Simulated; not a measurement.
# Ge12O23, PBE: a self-consistent calculation at fixed positions

Program: an electronic-structure code (development build), plane waves with its own PAW datasets. The cell is a crystal's, with a point defect. It was generated, and needn't be a real material.

## Input

Lengths are in Å, energies in eV and positions fractional. Keys for the starting density, mixing and convergence are left out.

```yaml
crystal:
  lattice:
    - [4.42861465, 4.42861465, 0.0]
    - [-4.42861465, 4.42861465, 0.0]
    - [0.0, 0.0, 8.76865701]
  atoms:
    - { symbol: Ge, position: [0.0, 0.0, 0.0], spin: 0.3333 }
    - { symbol: Ge, position: [0.0, 0.0, 0.333333333] }
    - { symbol: Ge, position: [0.0, 0.0, 0.666666667], spin: 0.3333 }
    - { symbol: Ge, position: [0.5, 0.5, 0.0] }
    - { symbol: Ge, position: [0.5, 0.5, 0.333333333] }
    - { symbol: Ge, position: [0.5, 0.5, 0.666666667] }
    - { symbol: Ge, position: [0.5, 0.0, 0.166666667] }
    - { symbol: Ge, position: [0.5, 0.0, 0.5] }
    - { symbol: Ge, position: [0.5, 0.0, 0.833333333] }
    - { symbol: Ge, position: [0.0, 0.5, 0.166666667] }
    - { symbol: Ge, position: [0.0, 0.5, 0.5] }
    - { symbol: Ge, position: [0.0, 0.5, 0.833333333], spin: 0.3333 }
    - { symbol: O, position: [0.304, 0.0, 0.0] }
    - { symbol: O, position: [0.304, 0.0, 0.333333333] }
    - { symbol: O, position: [0.304, 0.0, 0.666666667] }
    - { symbol: O, position: [0.804, 0.5, 0.0] }
    - { symbol: O, position: [0.804, 0.5, 0.333333333] }
    - { symbol: O, position: [0.804, 0.5, 0.666666667] }
    - { symbol: O, position: [0.696, 0.0, 0.0] }
    - { symbol: O, position: [0.696, 0.0, 0.333333333] }
    - { symbol: O, position: [0.696, 0.0, 0.666666667] }
    - { symbol: O, position: [0.196, 0.5, 0.0] }
    - { symbol: O, position: [0.196, 0.5, 0.333333333] }
    - { symbol: O, position: [0.196, 0.5, 0.666666667] }
    - { symbol: O, position: [0.5, 0.696, 0.166666667] }
    - { symbol: O, position: [0.5, 0.696, 0.5] }
    - { symbol: O, position: [0.5, 0.696, 0.833333333] }
    - { symbol: O, position: [0.0, 0.196, 0.166666667] }
    - { symbol: O, position: [0.0, 0.196, 0.5] }
    - { symbol: O, position: [0.0, 0.196, 0.833333333] }
    - { symbol: O, position: [0.5, 0.304, 0.166666667] }
    - { symbol: O, position: [0.5, 0.304, 0.5] }
    - { symbol: O, position: [0.5, 0.304, 0.833333333] }
    - { symbol: O, position: [0.0, 0.804, 0.166666667] }
    - { symbol: O, position: [0.0, 0.804, 0.5] }
kpoints:
  mp_grid: { grid: [3, 3, 2], shift: [0.0, 0.0, 0.5] }
magnetization:
  spin_polarized: true
scf:
  occupations: { method: fermi_dirac, width: 0.0948 }
hamiltonian:
  pseudopotentials: { kind: paw }
  xc: pbe
basis:
  ecutwfc: 420
total_charge: 1
```

## Result

- Free energy: -64597.1619 eV per cell, -1845.6332 eV per atom (its zero depends on the PAW datasets)
- Energy extrapolated to zero smearing: -64597.1184 eV per cell
- Valence electrons: 305
- k-points at the start of the run: 4
- Spin: collinear, with every site's spin moment under 0.01 μB

Electrons near each atom are the smooth valence density's integral over a sphere (radii in Å: Ge 1.40, O 0.95). The spheres may overlap, only waves up to 11 Å⁻¹ are summed, and the values aren't ionic charges.

| Atom | Electrons |
|---|---|
| Ge 1 | 13.91 |
| Ge 2 | 14.24 |
| Ge 3 | 13.91 |
| Ge 4 | 14.25 |
| Ge 5 | 14.24 |
| Ge 6 | 14.25 |
| Ge 7 | 14.23 |
| Ge 8 | 14.23 |
| Ge 9 | 14.25 |
| Ge 10 | 14.24 |
| Ge 11 | 14.24 |
| Ge 12 | 13.90 |
| O 13 | 5.78 |
| O 14 | 5.79 |
| O 15 | 5.78 |
| O 16 | 5.77 |
| O 17 | 5.79 |
| O 18 | 5.77 |
| O 19 | 5.78 |
| O 20 | 5.79 |
| O 21 | 5.78 |
| O 22 | 5.77 |
| O 23 | 5.79 |
| O 24 | 5.77 |
| O 25 | 5.79 |
| O 26 | 5.79 |
| O 27 | 5.80 |
| O 28 | 5.79 |
| O 29 | 5.79 |
| O 30 | 5.77 |
| O 31 | 5.79 |
| O 32 | 5.79 |
| O 33 | 5.79 |
| O 34 | 5.78 |
| O 35 | 5.78 |

Long-wave Fourier components of the smooth valence density, as its integral over the cell times exp(-iG·r), in electrons:

| h k l | d, Å | Re | Im |
|---|---|---|---|
| 0 0 1 | 8.769 | -2.97 | -5.14 |
| 0 1 0 | 6.263 | -1.88 | -5.35 |
| 1 0 0 | 6.263 | -5.71 | 0.00 |
| 0 1 1 | 5.096 | 3.58 | -4.17 |
| 0 1 -1 | 5.096 | -5.40 | -1.01 |
| 1 0 1 | 5.096 | -2.76 | -4.77 |
| 1 0 -1 | 5.096 | -2.76 | 4.77 |
| 1 1 0 | 4.429 | -1.72 | -5.03 |
| 1 -1 0 | 4.429 | -1.72 | 5.03 |
| 0 0 2 | 4.384 | 2.62 | -4.54 |
| 1 1 1 | 3.953 | 3.32 | -3.85 |
| 1 1 -1 | 3.953 | -5.00 | -0.95 |
| 1 -1 1 | 3.953 | -5.00 | 0.95 |
| 1 -1 -1 | 3.953 | 3.32 | 3.85 |

This state isn't known to be the ground state.
